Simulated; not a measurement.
# Si8Eu4, r2SCAN +U: a self-consistent calculation at fixed positions

Program: an electronic-structure code (development build), plane waves with its own PAW datasets. The cell is a known structure type with other elements put in, at an estimated volume. It was generated, and needn't be a real material.

## Input

Lengths are in Å, energies in eV and positions fractional. Keys for the starting density, mixing and convergence are left out.

```yaml
crystal:
  lattice:
    - [4.08468041, 4.08468041, 0.0]
    - [6.12702062, 2.04234021, -6.738865]
    - [2.04234021, 6.12702062, -6.738865]
  atoms:
    - { symbol: Si, position: [0.3334, 0.0833, 0.0833] }
    - { symbol: Si, position: [0.8334, 0.5833, 0.5833] }
    - { symbol: Si, position: [0.0834, 0.5833, 0.0833] }
    - { symbol: Si, position: [0.5834, 0.0833, 0.5833] }
    - { symbol: Si, position: [0.4166, 0.4167, 0.9167] }
    - { symbol: Si, position: [0.9166, 0.9167, 0.4167] }
    - { symbol: Si, position: [0.1666, 0.4167, 0.4167] }
    - { symbol: Si, position: [0.6666, 0.9167, 0.9167] }
    - { symbol: Eu, position: [0.0, 0.0, 0.0], spin: 7.0 }
    - { symbol: Eu, position: [0.5, 0.5, 0.5], spin: 7.0 }
    - { symbol: Eu, position: [0.25, 0.0, 0.5], spin: 7.0 }
    - { symbol: Eu, position: [0.75, 0.5, 0.0], spin: 7.0 }
kpoints:
  mp_grid: { grid: [4, 4, 4], shift: [0.5, 0.5, 0.5] }
magnetization:
  spin_polarized: true
scf:
  occupations: { method: fermi_dirac }
  lower_state_search: full
hamiltonian:
  pseudopotentials: { kind: paw }
  xc: r2scan
  hubbard:
    projectors: all-electron-ortho-atomic
    sites: [{ species: Eu, l: f, u_eff: 2.94 }]
basis:
  ecutwfc: 500
```

## Result

- Free energy: -40238.2660 eV per cell, -3353.1888 eV per atom (its zero depends on the PAW datasets)
- Energy extrapolated to zero smearing: -40238.2013 eV per cell
- Valence electrons: 100
- k-points at the start of the run: 32 (the crystal's symmetry wasn't imposed)
- Spin: collinear
- Total spin moment of the cell: about 0.0 μB

Electrons near each atom are the smooth valence density's integral over a sphere (radii in Å: Si 1.40, Eu 1.40). The spheres may overlap, only waves up to 11 Å⁻¹ are summed, and the values aren't ionic charges. The spin moments are the program's own, from other spheres that don't overlap.

| Atom | Electrons | Spin moment, μB |
|---|---|---|
| Si 1 | 3.73 | 0.01 |
| Si 2 | 3.73 | 0.01 |
| Si 3 | 3.73 | -0.01 |
| Si 4 | 3.73 | -0.01 |
| Si 5 | 3.73 | -0.01 |
| Si 6 | 3.73 | -0.01 |
| Si 7 | 3.73 | 0.01 |
| Si 8 | 3.73 | 0.01 |
| Eu 9 | 15.00 | -6.79 |
| Eu 10 | 15.00 | -6.79 |
| Eu 11 | 15.00 | 6.79 |
| Eu 12 | 15.00 | 6.79 |

Long-wave Fourier components of the smooth valence density, as its integral over the cell times exp(-iG·r), in electrons:

| h k l | d, Å | Re | Im |
|---|---|---|---|
| 1 1 2 | 3.909 | 17.2 | -17.2 |
| 1 2 1 | 3.909 | 17.2 | 17.2 |
| 1 0 1 | 3.909 | 17.2 | 17.2 |
| 1 1 0 | 3.909 | 17.2 | -17.2 |
| 0 2 2 | 3.369 | 37.0 | 0.00 |
| 1 2 3 | 3.022 | 19.5 | 19.5 |
| 1 3 2 | 3.022 | 19.5 | -19.5 |
| 1 0 -1 | 3.022 | 19.5 | 19.5 |
| 1 -1 0 | 3.022 | 19.5 | -19.5 |
| 2 3 3 | 2.655 | 37.5 | 0.00 |
| 0 0 2 | 2.655 | 37.5 | 0.00 |
| 0 2 0 | 2.655 | 37.5 | 0.00 |
| 2 1 1 | 2.655 | 37.5 | 0.00 |
| 1 3 4 | 2.250 | 15.2 | -15.2 |

This state isn't known to be the ground state.
